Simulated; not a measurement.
# N2Sm4S3, PBE: a self-consistent calculation at fixed positions

Program: an electronic-structure code (development build), plane waves with its own PAW datasets. The cell matches entry 1540305 of the Crystallography Open Database, at 1.025 times its volume per atom.

## Input

Lengths are in Å, energies in eV and positions fractional. Keys for the starting density, mixing and convergence are left out.

```yaml
crystal:
  lattice:
    - [6.64535053, 1.9742344, 0.0]
    - [6.64535053, -1.9742344, 0.0]
    - [6.80776845, 0.0, -7.86742265]
  atoms:
    - { symbol: "N", position: [0.2874, 0.2874, 0.3599], spin: 0.0 }
    - { symbol: "N", position: [0.7126, 0.7126, 0.6401], spin: 0.0 }
    - { symbol: Sm, position: [0.2943, 0.2943, 0.14172], spin: 5.0 }
    - { symbol: Sm, position: [0.7057, 0.7057, 0.85828], spin: 5.0 }
    - { symbol: S, position: [0.389, 0.389, 0.7807], spin: 0.0 }
    - { symbol: S, position: [0.611, 0.611, 0.2193], spin: 0.0 }
    - { symbol: S, position: [0.0, 0.0, 0.0], spin: 0.0 }
    - { symbol: Sm, position: [0.10692, 0.10692, 0.6468], spin: 5.0 }
    - { symbol: Sm, position: [0.89308, 0.89308, 0.3532], spin: 5.0 }
kpoints:
  mp_grid: { grid: [5, 5, 3], shift: [0.0, 0.0, 0.5] }
magnetization:
  spin_polarized: true
scf:
  occupations: { method: fermi_dirac }
hamiltonian:
  pseudopotentials: { kind: paw }
  xc: pbe
basis:
  ecutwfc: 420
```

## Result

- Free energy: -36466.9572 eV per cell, -4051.8841 eV per atom (its zero depends on the PAW datasets)
- Energy extrapolated to zero smearing: -36466.5694 eV per cell
- Valence electrons: 92
- k-points at the start of the run: 38 (the crystal's symmetry wasn't imposed)
- Spin: collinear
- Total spin moment of the cell: about 20.0 μB

Electrons near each atom are the smooth valence density's integral over a sphere (radii in Å: N 1.02, Sm 1.40, S 1.32). The spheres may overlap, only waves up to 11 Å⁻¹ are summed, and the values aren't ionic charges. The spin moments are the program's own, from other spheres that don't overlap.

| Atom | Electrons | Spin moment, μB |
|---|---|---|
| N 1 | 4.81 | -0.37 |
| N 2 | 4.81 | -0.38 |
| Sm 3 | 13.77 | 5.04 |
| Sm 4 | 13.77 | 5.04 |
| S 5 | 5.35 | -0.13 |
| S 6 | 5.35 | -0.13 |
| S 7 | 5.41 | -0.13 |
| Sm 8 | 13.76 | 5.02 |
| Sm 9 | 13.76 | 5.02 |

Long-wave Fourier components of the smooth valence density, as its integral over the cell times exp(-iG·r), in electrons:

| h k l | d, Å | Re | Im |
|---|---|---|---|
| 0 0 1 | 7.867 | 2.03 | 0.00 |
| 1 1 1 | 6.644 | 18.4 | 0.00 |
| 1 1 2 | 5.128 | -10.5 | 0.00 |
| 1 1 0 | 5.025 | -17.4 | 0.00 |
| 0 0 2 | 3.934 | -15.3 | 0.00 |
| 0 1 1 | 3.685 | -16.3 | 0.00 |
| 1 0 1 | 3.685 | -16.3 | 0.00 |
| 0 1 0 | 3.675 | 6.53 | 0.00 |
| 1 0 0 | 3.675 | 6.53 | 0.00 |
| 1 1 3 | 3.416 | 34.0 | 0.00 |
| 1 1 -1 | 3.355 | -24.3 | -0.01 |
| 2 2 2 | 3.322 | -8.75 | 0.00 |
| 2 2 3 | 3.083 | -18.1 | -0.01 |
| 0 1 2 | 3.078 | -14.9 | 0.00 |

This state isn't known to be the ground state. An open f shell has many self-consistent states, and a run often ends in a higher one.
